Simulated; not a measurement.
# Pb2Hg4Hf2Si8, PBE: a self-consistent calculation at fixed positions

Program: an electronic-structure code (development build), plane waves with its own PAW datasets. The cell is a known structure type with other elements put in, at an estimated volume. It was generated, and needn't be a real material.

## Input

Lengths are in Å, energies in eV and positions fractional. Keys for the starting density, mixing and convergence are left out.

```yaml
crystal:
  lattice:
    - [0.0, 7.776472, 0.0]
    - [7.319356, -3.888236, 0.0]
    - [2.096673, 0.0, -6.047675]
  atoms:
    - { symbol: Pb, position: [0.62245, 0.0, 0.75] }
    - { symbol: Pb, position: [0.37755, 0.0, 0.25] }
    - { symbol: Hg, position: [0.62211, 0.4962, 0.77141] }
    - { symbol: Hg, position: [0.12591, 0.5038, 0.72859] }
    - { symbol: Hg, position: [0.37789, 0.5038, 0.22859] }
    - { symbol: Hg, position: [0.87409, 0.4962, 0.27141] }
    - { symbol: Hf, position: [0.12311, 0.0, 0.75] }
    - { symbol: Hf, position: [0.87689, 0.0, 0.25] }
    - { symbol: Si, position: [0.20173, 0.19744, 0.99644] }
    - { symbol: Si, position: [0.00429, 0.80256, 0.50356] }
    - { symbol: Si, position: [0.79827, 0.80256, 0.00356] }
    - { symbol: Si, position: [0.99571, 0.19744, 0.49644] }
    - { symbol: Si, position: [0.45103, 0.21746, 0.5331] }
    - { symbol: Si, position: [0.23357, 0.78254, 0.9669] }
    - { symbol: Si, position: [0.54897, 0.78254, 0.4669] }
    - { symbol: Si, position: [0.76643, 0.21746, 0.0331] }
kpoints:
  mp_grid: { grid: [3, 3, 3], shift: [0.0, 0.5, 0.0] }
magnetization:
  spin_polarized: false
scf:
  occupations: { method: fermi_dirac }
  lower_state_search: "off"
hamiltonian:
  pseudopotentials: { kind: paw }
  xc: pbe
basis:
  ecutwfc: 420
```

## Result

- Free energy: -115585.1106 eV per cell, -7224.0694 eV per atom (its zero depends on the PAW datasets)
- Energy extrapolated to zero smearing: -115584.9655 eV per cell
- Valence electrons: 192
- k-points at the start of the run: 10
- Spin: not polarised

Electrons near each atom are the smooth valence density's integral over a sphere (radii in Å: Pb 1.40, Hg 1.40, Hf 1.40, Si 1.40). The spheres may overlap, only waves up to 11 Å⁻¹ are summed, and the values aren't ionic charges.

| Atom | Electrons |
|---|---|
| Pb 1 | 12.17 |
| Pb 2 | 12.17 |
| Hg 3 | 18.51 |
| Hg 4 | 18.51 |
| Hg 5 | 18.51 |
| Hg 6 | 18.51 |
| Hf 7 | 24.62 |
| Hf 8 | 24.62 |
| Si 9 | 3.31 |
| Si 10 | 3.31 |
| Si 11 | 3.31 |
| Si 12 | 3.31 |
| Si 13 | 3.21 |
| Si 14 | 3.21 |
| Si 15 | 3.21 |
| Si 16 | 3.21 |

Long-wave Fourier components of the smooth valence density, as its integral over the cell times exp(-iG·r), in electrons:

| h k l | d, Å | Re | Im |
|---|---|---|---|
| 0 1 0 | 6.915 | 6.22 | 0.00 |
| 1 0 0 | 6.779 | 18.8 | 0.00 |
| 1 -1 0 | 6.779 | 18.8 | 0.00 |
| 1 0 1 | 4.922 | 13.2 | 0.00 |
| 1 -1 -1 | 4.922 | -13.2 | 0.00 |
| 1 0 -1 | 4.191 | -21.7 | 0.00 |
| 1 -1 1 | 4.191 | 21.7 | 0.00 |
| 1 1 0 | 3.966 | 17.3 | 0.00 |
| 1 -2 0 | 3.966 | 17.3 | 0.00 |
| 2 -1 0 | 3.888 | -0.08 | 0.00 |
| 1 1 1 | 3.851 | 19.8 | 0.00 |
| 1 -2 -1 | 3.851 | -19.8 | 0.00 |
| 0 2 0 | 3.458 | 100 | 0.00 |
| 2 0 0 | 3.389 | 2.13 | 0.00 |

This state isn't known to be the ground state.
